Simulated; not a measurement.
# Ge2Se2Zr2, a composed functional: a self-consistent calculation at fixed positions

Program: an electronic-structure code (development build), plane waves with its own PAW datasets. The cell is a known structure type with other elements put in, then strained and with its atoms displaced. It was generated, and needn't be a real material.

## Input

Lengths are in Å, energies in eV and positions fractional. Keys for the starting density, mixing and convergence are left out.

```yaml
crystal:
  lattice:
    - [3.673728, -0.002889, -0.088981]
    - [-0.002889, 3.809985, 0.147492]
    - [-0.205265, 0.340241, 8.347697]
  atoms:
    - { symbol: Ge, position: [0.00041, 0.002288, 0.996944] }
    - { symbol: Ge, position: [0.517446, 0.501159, 0.01804] }
    - { symbol: Se, position: [0.505766, 0.010045, 0.617022] }
    - { symbol: Se, position: [0.987683, 0.499152, 0.369736] }
    - { symbol: Zr, position: [0.486616, 0.991794, 0.259901] }
    - { symbol: Zr, position: [0.000345, 0.515979, 0.737543] }
kpoints:
  mp_grid: { grid: [5, 5, 2], shift: [0.0, 0.0, 0.0] }
magnetization:
  spin_polarized: false
scf:
  occupations: { method: fermi_dirac }
  lower_state_search: "off"
hamiltonian:
  pseudopotentials: { kind: paw }
  xc: { exchange: slater, correlation: vwn5 }
basis:
  ecutwfc: 420
```

## Result

- Free energy: -27361.6707 eV per cell, -4560.2784 eV per atom (its zero depends on the PAW datasets)
- Energy extrapolated to zero smearing: -27361.6394 eV per cell
- Valence electrons: 84
- k-points at the start of the run: 26
- Spin: not polarised

Electrons near each atom are the smooth valence density's integral over a sphere (radii in Å: Ge 1.40, Se 1.40, Zr 1.40). The spheres may overlap, only waves up to 11 Å⁻¹ are summed, and the values aren't ionic charges.

| Atom | Electrons |
|---|---|
| Ge 1 | 13.21 |
| Ge 2 | 13.21 |
| Se 3 | 15.15 |
| Se 4 | 15.16 |
| Zr 5 | 10.07 |
| Zr 6 | 9.96 |

Long-wave Fourier components of the smooth valence density, as its integral over the cell times exp(-iG·r), in electrons:

| h k l | d, Å | Re | Im |
|---|---|---|---|
| 0 0 1 | 8.321 | 3.33 | -2.15 |
| 0 0 2 | 4.160 | 6.93 | -2.32 |
| 0 1 0 | 3.801 | 0.04 | 0.21 |
| 1 0 0 | 3.670 | 0.03 | 1.90 |
| 0 1 1 | 3.566 | -0.37 | 4.67 |
| 1 0 -1 | 3.420 | 0.77 | 1.78 |
| 0 1 -1 | 3.358 | -0.62 | -4.06 |
| 1 0 1 | 3.299 | 0.65 | -1.62 |
| 0 1 2 | 2.924 | 1.40 | -18.4 |
| 1 0 -2 | 2.821 | -1.27 | -20.4 |
| 0 0 3 | 2.774 | 34.0 | -0.71 |
| 0 1 -2 | 2.701 | 2.37 | 15.5 |
| 1 0 2 | 2.688 | -1.53 | 22.4 |
| 1 1 0 | 2.642 | -11.9 | -1.21 |

This state isn't known to be the ground state.
